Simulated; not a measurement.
# Bi4Ba4S16B4, r2SCAN: a self-consistent calculation at fixed positions

Program: an electronic-structure code (development build), plane waves with its own PAW datasets. The cell is strained, with displaced atoms. It was generated, and needn't be a real material. It carries a charge of -2 e.

## Input

Lengths are in Å, energies in eV and positions fractional. Keys for the starting density, mixing and convergence are left out.

```yaml
crystal:
  lattice:
    - [7.454861, 9.387321, 0.046265]
    - [7.398869, -3.084315, 0.031747]
    - [1.468976, -0.00179, -7.353835]
  atoms:
    - { symbol: Bi, position: [0.22716, 0.68125, 0.259238] }
    - { symbol: Bi, position: [0.721567, 0.182925, 0.253744] }
    - { symbol: Bi, position: [0.271606, 0.821755, 0.743546] }
    - { symbol: Bi, position: [0.773213, 0.31429, 0.742576] }
    - { symbol: Ba, position: [0.411969, 0.233118, 0.689325] }
    - { symbol: Ba, position: [0.904866, 0.72223, 0.693711] }
    - { symbol: Ba, position: [0.09107, 0.264451, 0.30798] }
    - { symbol: Ba, position: [0.585714, 0.77764, 0.304104] }
    - { symbol: S, position: [0.177826, 0.508769, 0.549609] }
    - { symbol: S, position: [0.67067, 0.013398, 0.549433] }
    - { symbol: S, position: [0.328578, 0.988659, 0.454416] }
    - { symbol: S, position: [0.829259, 0.490397, 0.449728] }
    - { symbol: S, position: [0.484109, 0.450894, 0.321286] }
    - { symbol: S, position: [0.986127, 0.941298, 0.31979] }
    - { symbol: S, position: [0.015697, 0.05271, 0.679998] }
    - { symbol: S, position: [0.513477, 0.551228, 0.681526] }
    - { symbol: S, position: [0.304302, 0.414343, 0.061383] }
    - { symbol: S, position: [0.803329, 0.91597, 0.072792] }
    - { symbol: S, position: [0.445006, 0.83951, 0.930193] }
    - { symbol: S, position: [0.946702, 0.330394, 0.93522] }
    - { symbol: S, position: [0.199422, 0.083115, 0.932109] }
    - { symbol: S, position: [0.696445, 0.585268, 0.930705] }
    - { symbol: S, position: [0.052415, 0.666348, 0.069787] }
    - { symbol: S, position: [0.55489, 0.164976, 0.063643] }
    - { symbol: B, position: [0.446055, 0.348577, 0.150068] }
    - { symbol: B, position: [0.949767, 0.84398, 0.156383] }
    - { symbol: B, position: [0.05375, 0.153024, 0.843811] }
    - { symbol: B, position: [0.555052, 0.650349, 0.843275] }
kpoints:
  mp_grid: { grid: [2, 3, 3], shift: [0.5, 0.5, 0.0] }
magnetization:
  spin_polarized: false
scf:
  occupations: { method: gaussian, width: 0.0227 }
  lower_state_search: "off"
hamiltonian:
  pseudopotentials: { kind: paw }
  xc: r2scan
total_charge: -2
basis:
  ecutwfc: 500
```

## Result

- Free energy: -88634.8539 eV per cell, -3165.5305 eV per atom (its zero depends on the PAW datasets)
- Energy extrapolated to zero smearing: -88634.8524 eV per cell
- Valence electrons: 210
- k-points at the start of the run: 9
- Spin: not polarised

Electrons near each atom are the smooth valence density's integral over a sphere (radii in Å: Bi 1.40, Ba 1.40, S 1.32, B 1.15). The spheres may overlap, only waves up to 11 Å⁻¹ are summed, and the values aren't ionic charges.

| Atom | Electrons |
|---|---|
| Bi 1 | 12.78 |
| Bi 2 | 12.80 |
| Bi 3 | 12.80 |
| Bi 4 | 12.76 |
| Ba 5 | 7.36 |
| Ba 6 | 7.34 |
| Ba 7 | 7.34 |
| Ba 8 | 7.35 |
| S 9 | 5.36 |
| S 10 | 5.35 |
| S 11 | 5.37 |
| S 12 | 5.34 |
| S 13 | 5.57 |
| S 14 | 5.65 |
| S 15 | 5.62 |
| S 16 | 5.62 |
| S 17 | 5.56 |
| S 18 | 5.55 |
| S 19 | 5.51 |
| S 20 | 5.56 |
| S 21 | 5.55 |
| S 22 | 5.58 |
| S 23 | 5.60 |
| S 24 | 5.56 |
| B 25 | 3.34 |
| B 26 | 3.52 |
| B 27 | 3.41 |
| B 28 | 3.38 |

Long-wave Fourier components of the smooth valence density, as the integral over the cell of the density times exp(-iG·r), in electrons:

| h k l | d, Å | Re | Im |
|---|---|---|---|
| 1 0 0 | 11.502 | -1.00 | -0.34 |
| 0 1 0 | 7.623 | 0.69 | -0.42 |
| 0 0 1 | 7.361 | 1.42 | 0.25 |
| 1 1 0 | 7.276 | 28.6 | 0.37 |
| 1 0 1 | 6.418 | 0.05 | 0.47 |
| 1 0 -1 | 6.003 | 0.10 | 0.66 |
| 1 1 1 | 5.754 | 30.7 | 0.02 |
| 2 0 0 | 5.751 | -19.1 | -0.29 |
| 0 1 1 | 5.749 | 1.08 | -0.53 |
| 1 -1 0 | 5.712 | -18.9 | -0.72 |
| 2 1 0 | 5.293 | -0.91 | -1.49 |
| 0 1 -1 | 4.934 | -0.46 | 0.00 |
| 1 1 -1 | 4.741 | -30.0 | -0.14 |
| 2 0 1 | 4.702 | -18.0 | -1.22 |

This state isn't known to be the ground state.
